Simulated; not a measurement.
# S8Nd4, a composed functional: a self-consistent calculation at fixed positions

Program: an electronic-structure code (development build), plane waves with its own PAW datasets. The cell is a known structure type with other elements put in, at an estimated volume. It was generated, and needn't be a real material.

## Input

Lengths are in Å, energies in eV and positions fractional. Keys for the starting density, mixing and convergence are left out.

```yaml
crystal:
  lattice:
    - [0.0, 4.959461, 0.0]
    - [4.864528, -2.479731, 0.0]
    - [-0.775904, -4.959462, -16.565434]
  atoms:
    - { symbol: S, position: [0.287, 0.8, 0.24] }
    - { symbol: S, position: [0.287, 0.8, 0.74] }
    - { symbol: S, position: [0.507, 0.7, 0.01] }
    - { symbol: S, position: [0.507, 0.7, 0.51] }
    - { symbol: S, position: [0.713, 0.2, 0.26] }
    - { symbol: S, position: [0.713, 0.2, 0.76] }
    - { symbol: S, position: [0.493, 0.3, 0.49] }
    - { symbol: S, position: [0.493, 0.3, 0.99] }
    - { symbol: Nd, position: [0.8942, 0.75, 0.375], spin: 3.0 }
    - { symbol: Nd, position: [0.8942, 0.75, 0.875], spin: -3.0 }
    - { symbol: Nd, position: [0.1058, 0.25, 0.125], spin: 3.0 }
    - { symbol: Nd, position: [0.1058, 0.25, 0.625], spin: -3.0 }
kpoints:
  mp_grid: { grid: [4, 4, 1], shift: [0.0, 0.0, 0.0] }
magnetization:
  spin_polarized: true
scf:
  occupations: { method: fermi_dirac }
hamiltonian:
  pseudopotentials: { kind: paw }
  xc: { exchange: r2scan, correlation: pbesol }
basis:
  ecutwfc: 500
```

## Result

- Free energy: -36708.3735 eV per cell, -3059.0311 eV per atom (its zero depends on the PAW datasets)
- Energy extrapolated to zero smearing: -36708.2024 eV per cell
- Valence electrons: 104
- k-points at the start of the run: 10
- Spin: collinear
- Total spin moment of the cell: about 0.0 μB

Electrons near each atom are the smooth valence density's integral over a sphere (radii in Å: S 1.32, Nd 1.40). The spheres may overlap, only waves up to 11 Å⁻¹ are summed, and the values aren't ionic charges. The spin moments are the program's own, from other spheres that don't overlap.

| Atom | Electrons | Spin moment, μB |
|---|---|---|
| S 1 | 5.29 | 0.00 |
| S 2 | 5.29 | 0.00 |
| S 3 | 5.29 | 0.00 |
| S 4 | 5.29 | 0.00 |
| S 5 | 5.29 | 0.00 |
| S 6 | 5.29 | 0.00 |
| S 7 | 5.29 | 0.00 |
| S 8 | 5.29 | 0.00 |
| Nd 9 | 11.43 | 3.72 |
| Nd 10 | 11.43 | -3.72 |
| Nd 11 | 11.43 | 3.72 |
| Nd 12 | 11.43 | -3.72 |

Long-wave Fourier components of the smooth valence density, as its integral over the cell times exp(-iG·r), in electrons:

| h k l | d, Å | Re | Im |
|---|---|---|---|
| 1 -1 0 | 4.291 | 12.1 | 0.00 |
| 1 0 -2 | 4.291 | 12.1 | 0.00 |
| 0 1 -2 | 4.279 | 23.0 | 0.00 |
| 1 -1 -2 | 4.246 | -9.04 | 0.00 |
| 1 0 0 | 4.246 | 9.04 | 0.00 |
| 0 0 4 | 4.141 | -5.34 | 0.00 |
| 0 1 2 | 4.108 | -41.3 | 0.00 |
| 1 0 -4 | 3.486 | -43.3 | 0.00 |
| 1 -1 2 | 3.486 | 43.3 | 0.00 |
| 1 -1 -4 | 3.414 | -30.1 | 0.00 |
| 1 0 2 | 3.414 | -30.1 | 0.00 |
| 1 -2 0 | 2.693 | -14.3 | 0.00 |
| 1 1 -2 | 2.693 | 14.3 | 0.00 |
| 1 0 -6 | 2.678 | -17.2 | 0.00 |

This state isn't known to be the ground state. An open f shell has many self-consistent states, and a run often ends in a higher one.
